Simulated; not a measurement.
# Ni5Ce, PBE: a self-consistent calculation at fixed positions

Program: an electronic-structure code (development build), plane waves with its own PAW datasets. The cell is a slab in vacuum. It was generated, and needn't be a real material.

## Input

Lengths are in Å, energies in eV and positions fractional. Keys for the starting density, mixing and convergence are left out.

```yaml
crystal:
  lattice:
    - [3.982083, 0.0, 0.0]
    - [-0.048397, -8.488829, 0.0]
    - [0.0, 0.0, 18.36108032]
  symmetry: { detect: false, time_reversal: true }
  atoms:
    - { symbol: Ni, position: [0.478018, 0.887666, 0.53129293], spin: -2.0 }
    - { symbol: Ni, position: [0.507409, 0.134074, 0.46293572], spin: -2.0 }
    - { symbol: Ni, position: [0.525317, 0.619377, 0.46806925], spin: -2.0 }
    - { symbol: Ce, position: [0.020734, 0.373543, 0.53424694], spin: 1.0 }
    - { symbol: Ni, position: [0.986986, 0.715452, 0.53346105], spin: -2.0 }
    - { symbol: Ni, position: [0.980457, 0.041371, 0.53706428], spin: -2.0 }
kpoints:
  mp_grid: { grid: [5, 2, 1], shift: [0.5, 0.5, 0.0] }
magnetization:
  spin_polarized: true
scf:
  occupations: { method: fermi_dirac }
  lower_state_search: "off"
hamiltonian:
  pseudopotentials: { kind: paw }
  xc: pbe
efield:
  axis: 3
  dipole_correction: true
  amplitude: -0.264
basis:
  ecutwfc: 420
```

## Result

- Free energy: -35767.4638 eV per cell, -5961.2440 eV per atom (its zero depends on the PAW datasets)
- Energy extrapolated to zero smearing: -35767.2377 eV per cell
- Valence electrons: 102
- k-points at the start of the run: 5
- Spin: collinear
- Total spin moment of the cell: about -1.4 μB

Electrons near each atom are the smooth valence density's integral over a sphere (radii in Å: Ni 1.38, Ce 1.40). The spheres may overlap, only waves up to 11 Å⁻¹ are summed, and the values aren't ionic charges. The spin moments are the program's own, from other spheres that don't overlap.

| Atom | Electrons | Spin moment, μB |
|---|---|---|
| Ni 1 | 17.47 | -0.66 |
| Ni 2 | 17.23 | -0.58 |
| Ni 3 | 17.25 | -0.57 |
| Ce 4 | 9.31 | 1.02 |
| Ni 5 | 17.41 | -0.56 |
| Ni 6 | 17.43 | -0.53 |

Long-wave Fourier components of the smooth valence density, as its integral over the cell times exp(-iG·r), in electrons:

| h k l | d, Å | Re | Im |
|---|---|---|---|
| 0 0 1 | 18.361 | -98.6 | 6.17 |
| 0 0 2 | 9.181 | 88.7 | -11.5 |
| 0 1 0 | 8.489 | 17.9 | 15.3 |
| 0 1 1 | 7.705 | -21.2 | -11.0 |
| 0 1 -1 | 7.705 | -13.5 | -19.1 |
| 0 1 2 | 6.233 | 23.0 | 6.51 |
| 0 1 -2 | 6.233 | 8.26 | 22.2 |
| 0 0 3 | 6.120 | -74.2 | 15.3 |
| 0 1 3 | 4.965 | -23.5 | -2.09 |
| 0 1 -3 | 4.965 | -2.62 | -24.4 |
| 0 0 4 | 4.590 | 56.9 | -17.5 |
| 0 2 0 | 4.244 | 1.05 | -22.8 |
| 0 2 1 | 4.135 | -8.63 | 22.9 |
| 0 2 -1 | 4.135 | 6.69 | 21.3 |

This state isn't known to be the ground state. An open f shell has many self-consistent states, and a run often ends in a higher one.
